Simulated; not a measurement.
# PtK2Br6, PBE: a self-consistent calculation at fixed positions

Program: an electronic-structure code (development build), plane waves with its own PAW datasets. The cell is disordered. It was generated, and needn't be a real material.

## Input

Lengths are in Å, energies in eV and positions fractional. Keys for the starting density, mixing and convergence are left out.

```yaml
crystal:
  lattice:
    - [7.641588, 0.627988, 0.173389]
    - [-0.516854, 6.514061, 1.584913]
    - [-1.06821, 1.0237, 6.152219]
  atoms:
    - { symbol: Pt, position: [0.179039, 0.805409, 0.842333] }
    - { symbol: K, position: [0.529567, 0.370758, 0.122011] }
    - { symbol: K, position: [0.219494, 0.414912, 0.554379] }
    - { symbol: Br, position: [0.981304, 0.399537, 0.984874] }
    - { symbol: Br, position: [0.918708, 0.092701, 0.432367] }
    - { symbol: Br, position: [0.696806, 0.404905, 0.634056] }
    - { symbol: Br, position: [0.846361, 0.750931, 0.279797] }
    - { symbol: Br, position: [0.197172, 0.975732, 0.218669] }
    - { symbol: Br, position: [0.757955, 0.800271, 0.80626] }
kpoints:
  mp_grid: { grid: [3, 3, 3], shift: [0.0, 0.0, 0.0] }
magnetization:
  spin_polarized: false
scf:
  occupations: { method: fermi_dirac }
  lower_state_search: "off"
hamiltonian:
  pseudopotentials: { kind: paw }
  xc: pbe
basis:
  ecutwfc: 420
```

## Result

- Free energy: -32297.3114 eV per cell, -3588.5902 eV per atom (its zero depends on the PAW datasets)
- Energy extrapolated to zero smearing: -32297.1168 eV per cell
- Valence electrons: 78
- k-points at the start of the run: 14
- Spin: not polarised

Electrons near each atom are the smooth valence density's integral over a sphere (radii in Å: Pt 1.40, K 1.40, Br 1.40). The spheres may overlap, only waves up to 11 Å⁻¹ are summed, and the values aren't ionic charges.

| Atom | Electrons |
|---|---|
| Pt 1 | 16.55 |
| K 2 | 7.80 |
| K 3 | 7.80 |
| Br 4 | 5.95 |
| Br 5 | 5.95 |
| Br 6 | 6.00 |
| Br 7 | 5.93 |
| Br 8 | 5.96 |
| Br 9 | 5.90 |

Long-wave Fourier components of the smooth valence density, as its integral over the cell times exp(-iG·r), in electrons:

| h k l | d, Å | Re | Im |
|---|---|---|---|
| 1 0 0 | 7.584 | 16.0 | -6.34 |
| 0 1 0 | 6.152 | -3.28 | 8.02 |
| 0 0 1 | 5.738 | 5.65 | 7.12 |
| 0 1 1 | 5.429 | -10.3 | 6.54 |
| 1 1 0 | 4.943 | 14.7 | 3.87 |
| 1 0 -1 | 4.943 | -6.88 | -8.55 |
| 1 -1 0 | 4.628 | 1.81 | -13.8 |
| 1 -1 -1 | 4.595 | -8.30 | -1.14 |
| 1 0 1 | 4.280 | 5.64 | -0.77 |
| 1 1 1 | 4.254 | 4.26 | 2.16 |
| 2 0 0 | 3.792 | -13.8 | -11.2 |
| 0 1 -1 | 3.543 | 11.4 | 9.61 |
| 2 0 -1 | 3.405 | -4.35 | 7.46 |
| 1 1 -1 | 3.384 | 6.06 | -6.51 |

This state isn't known to be the ground state.
